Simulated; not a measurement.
# Sc2Sb2, a composed functional: a self-consistent calculation at fixed positions

Program: an electronic-structure code (development build), plane waves with its own PAW datasets. The cell is a slab in vacuum. It was generated, and needn't be a real material.

## Input

Lengths are in Å, energies in eV and positions fractional. Keys for the starting density, mixing and convergence are left out.

```yaml
crystal:
  lattice:
    - [4.160496, 0.0, 0.0]
    - [2.006097, -3.636711, 0.0]
    - [0.0, 0.0, 21.97039936]
  atoms:
    - { symbol: Sc, position: [0.238669, 0.250244, 0.46628946] }
    - { symbol: Sc, position: [0.500215, 0.645532, 0.61311582] }
    - { symbol: Sb, position: [0.522315, 0.594478, 0.38688418] }
    - { symbol: Sb, position: [0.931484, 0.934628, 0.55039707] }
kpoints:
  mp_grid: { grid: [5, 5, 1], shift: [0.0, 0.0, 0.0] }
magnetization:
  spin_polarized: false
scf:
  occupations: { method: methfessel_paxton, width: 0.023 }
  lower_state_search: "off"
hamiltonian:
  pseudopotentials: { kind: paw }
  xc: { exchange: { b88: 0.61, pbe: 0.39 }, correlation: lyp }
efield:
  axis: 3
  dipole_correction: true
  amplitude: -0.047
basis:
  ecutwfc: 420
```

## Result

- Free energy: -17266.3796 eV per cell, -4316.5949 eV per atom (its zero depends on the PAW datasets)
- Energy extrapolated to zero smearing: -17266.3796 eV per cell
- Valence electrons: 52
- k-points at the start of the run: 13
- Spin: not polarised

Electrons near each atom are the smooth valence density's integral over a sphere (radii in Å: Sc 1.40, Sb 1.40). The spheres may overlap, only waves up to 11 Å⁻¹ are summed, and the values aren't ionic charges.

| Atom | Electrons |
|---|---|
| Sc 1 | 9.46 |
| Sc 2 | 9.55 |
| Sb 3 | 13.05 |
| Sb 4 | 13.43 |

Long-wave Fourier components of the smooth valence density, as the integral over the cell of the density times exp(-iG·r), in electrons:

| h k l | d, Å | Re | Im |
|---|---|---|---|
| 0 0 1 | 21.970 | -44.1 | -0.29 |
| 0 0 2 | 10.985 | 24.7 | -0.30 |
| 0 0 3 | 7.324 | -3.40 | 2.08 |
| 0 0 4 | 5.493 | -10.8 | -4.34 |
| 0 0 5 | 4.394 | 14.3 | 5.78 |
| 0 0 6 | 3.662 | -9.15 | -5.42 |
| 1 0 0 | 3.643 | -7.45 | -1.53 |
| 0 1 0 | 3.637 | -3.39 | 8.33 |
| 1 0 1 | 3.594 | 1.82 | 6.68 |
| 1 0 -1 | 3.594 | 5.68 | -2.85 |
| 0 1 1 | 3.588 | -2.02 | 0.09 |
| 0 1 -1 | 3.588 | 3.56 | -11.1 |
| 1 1 0 | 3.579 | 11.6 | -5.32 |
| 1 1 1 | 3.533 | -11.7 | 4.25 |

This state isn't known to be the ground state.
